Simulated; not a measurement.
# CaSnB2O6, a composed functional: a self-consistent calculation at fixed positions

Program: an electronic-structure code (development build), plane waves with its own PAW datasets. The cell is strained, with displaced atoms. It was generated, and needn't be a real material.

## Input

Lengths are in Å, energies in eV and positions fractional. Keys for the starting density, mixing and convergence are left out.

```yaml
crystal:
  lattice:
    - [2.43706, 4.233341, -0.078203]
    - [-2.383794, 4.202588, 0.112883]
    - [-2.612382, 1.412699, 5.488928]
  atoms:
    - { symbol: Ca, position: [0.98099, 0.002846, 0.968244] }
    - { symbol: Sn, position: [0.502675, 0.01046, 0.501297] }
    - { symbol: B, position: [0.217988, 0.541091, 0.712597] }
    - { symbol: B, position: [0.759683, 0.484391, 0.287828] }
    - { symbol: O, position: [0.491437, 0.222622, 0.7367] }
    - { symbol: O, position: [0.250674, 0.801646, 0.711233] }
    - { symbol: O, position: [0.934404, 0.572908, 0.723799] }
    - { symbol: O, position: [0.485895, 0.796311, 0.257477] }
    - { symbol: O, position: [0.740967, 0.204158, 0.289834] }
    - { symbol: O, position: [0.059641, 0.45777, 0.281257] }
kpoints:
  mp_grid: { grid: [5, 5, 4], shift: [0.0, 0.5, 0.5] }
magnetization:
  spin_polarized: false
scf:
  occupations: { method: fermi_dirac }
  lower_state_search: "off"
hamiltonian:
  pseudopotentials: { kind: paw }
  xc: { exchange: r2scan, correlation: pbe }
basis:
  ecutwfc: 500
```

## Result

- Free energy: -11595.3844 eV per cell, -1159.5384 eV per atom (its zero depends on the PAW datasets)
- Energy extrapolated to zero smearing: -11595.3844 eV per cell
- Valence electrons: 66
- k-points at the start of the run: 50
- Spin: not polarised

Electrons near each atom are the smooth valence density's integral over a sphere (radii in Å: Ca 1.40, Sn 1.40, B 1.15, O 0.95). The spheres may overlap, only waves up to 11 Å⁻¹ are summed, and the values aren't ionic charges.

| Atom | Electrons |
|---|---|
| Ca 1 | 8.51 |
| Sn 2 | 12.78 |
| B 3 | 5.73 |
| B 4 | 5.26 |
| O 5 | 5.98 |
| O 6 | 5.99 |
| O 7 | 6.07 |
| O 8 | 5.95 |
| O 9 | 5.94 |
| O 10 | 5.97 |

Long-wave Fourier components of the smooth valence density, as the integral over the cell of the density times exp(-iG·r), in electrons:

| h k l | d, Å | Re | Im |
|---|---|---|---|
| 0 0 1 | 5.375 | -9.92 | 1.63 |
| 0 1 1 | 4.095 | -5.10 | 1.99 |
| 1 1 0 | 4.071 | -5.49 | 2.40 |
| 1 0 0 | 4.004 | -3.62 | 0.41 |
| 1 0 -1 | 3.829 | 6.16 | -1.00 |
| 1 1 1 | 3.751 | 5.87 | 0.64 |
| 0 1 0 | 3.589 | 8.71 | 0.24 |
| 0 1 2 | 3.004 | 22.9 | 0.12 |
| 1 1 -1 | 2.901 | 20.5 | -1.34 |
| 1 0 1 | 2.820 | 18.8 | 1.84 |
| 0 0 2 | 2.687 | -13.5 | 1.87 |
| 1 0 -2 | 2.642 | 2.33 | -1.32 |
| 1 1 2 | 2.573 | 0.20 | 2.34 |
| 0 1 -1 | 2.463 | 1.47 | -0.50 |

This state isn't known to be the ground state.
